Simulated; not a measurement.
# SiFe2V, PBE: a self-consistent calculation at fixed positions

Program: an electronic-structure code (development build), plane waves with its own PAW datasets. The cell is strained, with displaced atoms. It was generated, and needn't be a real material.

## Input

Lengths are in Å, energies in eV and positions fractional. Keys for the starting density, mixing and convergence are left out.

```yaml
crystal:
  lattice:
    - [0.021865, 2.765165, 2.720527]
    - [2.878469, -0.051836, 2.794228]
    - [2.842376, 2.802773, -0.015743]
  atoms:
    - { symbol: Si, position: [0.512983, 0.506615, 0.469745] }
    - { symbol: Fe, position: [0.252234, 0.254311, 0.233194] }
    - { symbol: Fe, position: [0.731158, 0.762853, 0.77614] }
    - { symbol: V, position: [0.033141, 0.970404, 0.004551] }
kpoints:
  mp_grid: { grid: [6, 5, 6], shift: [0.0, 0.5, 0.0] }
magnetization:
  spin_polarized: false
scf:
  occupations: { method: fermi_dirac, width: 0.0116 }
  lower_state_search: "off"
hamiltonian:
  pseudopotentials: { kind: paw }
  xc: pbe
basis:
  ecutwfc: 420
```

## Result

- Free energy: -12510.7753 eV per cell, -3127.6938 eV per atom (its zero depends on the PAW datasets)
- Energy extrapolated to zero smearing: -12510.7740 eV per cell
- Valence electrons: 49
- k-points at the start of the run: 92
- Spin: not polarised

Electrons near each atom are the smooth valence density's integral over a sphere (radii in Å: Si 1.40, Fe 1.40, V 1.40). The spheres may overlap, only waves up to 11 Å⁻¹ are summed, and the values aren't ionic charges.

| Atom | Electrons |
|---|---|
| Si 1 | 4.04 |
| Fe 2 | 16.41 |
| Fe 3 | 16.47 |
| V 4 | 12.87 |

Long-wave Fourier components of the smooth valence density, as the integral over the cell of the density times exp(-iG·r), in electrons:

| h k l | d, Å | Re | Im |
|---|---|---|---|
| 0 1 0 | 3.305 | 8.03 | 1.70 |
| 0 0 1 | 3.249 | 10.8 | -0.63 |
| 1 1 1 | 3.223 | 5.16 | -0.47 |
| 1 0 0 | 3.189 | 5.67 | -1.79 |
| 0 1 1 | 2.849 | -13.1 | 3.29 |
| 1 0 1 | 2.809 | -13.5 | -2.29 |
| 1 1 0 | 2.764 | -13.2 | -0.27 |
| 1 -1 0 | 2.005 | 21.8 | -0.39 |
| 1 2 1 | 2.004 | 22.2 | -0.66 |
| 0 1 -1 | 2.002 | 22.2 | 0.79 |
| 1 1 2 | 1.996 | 21.8 | -1.42 |
| 1 0 -1 | 1.964 | 21.4 | 0.33 |
| 2 1 1 | 1.939 | 21.4 | -1.04 |
| 0 2 1 | 1.728 | 1.86 | 1.94 |

This state isn't known to be the ground state. Spin polarisation was switched off, and a magnetic state may lie much lower.
